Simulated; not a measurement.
# O10V4Li2, PBEsol: a self-consistent calculation at fixed positions

Program: an electronic-structure code (development build), plane waves with its own PAW datasets. The cell matches entry 1529744 of the Crystallography Open Database, at 1.000 times its volume per atom.

## Input

Lengths are in Å, energies in eV and positions fractional. Keys for the starting density, mixing and convergence are left out.

```yaml
crystal:
  lattice:
    - [-11.2423, 0.0, 0.0]
    - [0.0, -4.9527, 1.8009]
    - [0.0, 4.9527, 1.8009]
  atoms:
    - { symbol: O, position: [0.8731, 0.9536, 0.0464] }
    - { symbol: O, position: [0.1269, 0.0464, 0.9536] }
    - { symbol: O, position: [0.3731, 0.0464, 0.9536] }
    - { symbol: O, position: [0.6269, 0.9536, 0.0464] }
    - { symbol: V, position: [0.599, 0.794, 0.206] }
    - { symbol: V, position: [0.401, 0.206, 0.794] }
    - { symbol: V, position: [0.099, 0.206, 0.794] }
    - { symbol: V, position: [0.901, 0.794, 0.206] }
    - { symbol: O, position: [0.9271, 0.2374, 0.7626] }
    - { symbol: O, position: [0.0729, 0.7626, 0.2374] }
    - { symbol: O, position: [0.4271, 0.7626, 0.2374] }
    - { symbol: O, position: [0.5729, 0.2374, 0.7626] }
    - { symbol: Li, position: [0.25, 0.891, 0.109] }
    - { symbol: Li, position: [0.75, 0.109, 0.891] }
    - { symbol: O, position: [0.75, 0.7145, 0.2855] }
    - { symbol: O, position: [0.25, 0.2855, 0.7145] }
kpoints:
  mp_grid: { grid: [2, 5, 5], shift: [0.0, 0.5, 0.5] }
magnetization:
  spin_polarized: false
scf:
  occupations: { method: fermi_dirac }
  lower_state_search: "off"
hamiltonian:
  pseudopotentials: { kind: paw }
  xc: pbesol
basis:
  ecutwfc: 420
```

## Result

- Free energy: -17568.1396 eV per cell, -1098.0087 eV per atom (its zero depends on the PAW datasets)
- Energy extrapolated to zero smearing: -17568.0659 eV per cell
- Valence electrons: 118
- k-points at the start of the run: 18
- Spin: not polarised

Electrons near each atom are the smooth valence density's integral over a sphere (radii in Å: O 0.95, V 1.40, Li 1.40). The spheres may overlap, only waves up to 11 Å⁻¹ are summed, and the values aren't ionic charges.

| Atom | Electrons |
|---|---|
| O 1 | 5.69 |
| O 2 | 5.69 |
| O 3 | 5.69 |
| O 4 | 5.69 |
| V 5 | 14.11 |
| V 6 | 14.11 |
| V 7 | 14.11 |
| V 8 | 14.11 |
| O 9 | 5.76 |
| O 10 | 5.76 |
| O 11 | 5.76 |
| O 12 | 5.76 |
| Li 13 | 3.11 |
| Li 14 | 3.11 |
| O 15 | 5.71 |
| O 16 | 5.71 |

Long-wave Fourier components of the smooth valence density, as its integral over the cell times exp(-iG·r), in electrons:

| h k l | d, Å | Re | Im |
|---|---|---|---|
| 2 0 0 | 5.621 | 11.1 | 0.00 |
| 0 1 -1 | 4.953 | -48.1 | 0.00 |
| 1 1 -1 | 4.532 | -10.5 | 0.00 |
| 1 -1 1 | 4.532 | 10.5 | 0.00 |
| 2 1 -1 | 3.716 | -14.2 | 0.00 |
| 2 -1 1 | 3.716 | -14.2 | 0.00 |
| 0 0 1 | 3.385 | 30.4 | 0.00 |
| 0 1 0 | 3.385 | 30.4 | 0.00 |
| 1 0 1 | 3.241 | 21.6 | 0.00 |
| 1 0 -1 | 3.241 | -21.6 | 0.00 |
| 1 1 0 | 3.241 | -21.6 | 0.00 |
| 1 -1 0 | 3.241 | 21.6 | 0.00 |
| 3 1 -1 | 2.988 | -28.0 | 0.00 |
| 3 -1 1 | 2.988 | 28.0 | 0.00 |

This state isn't known to be the ground state.
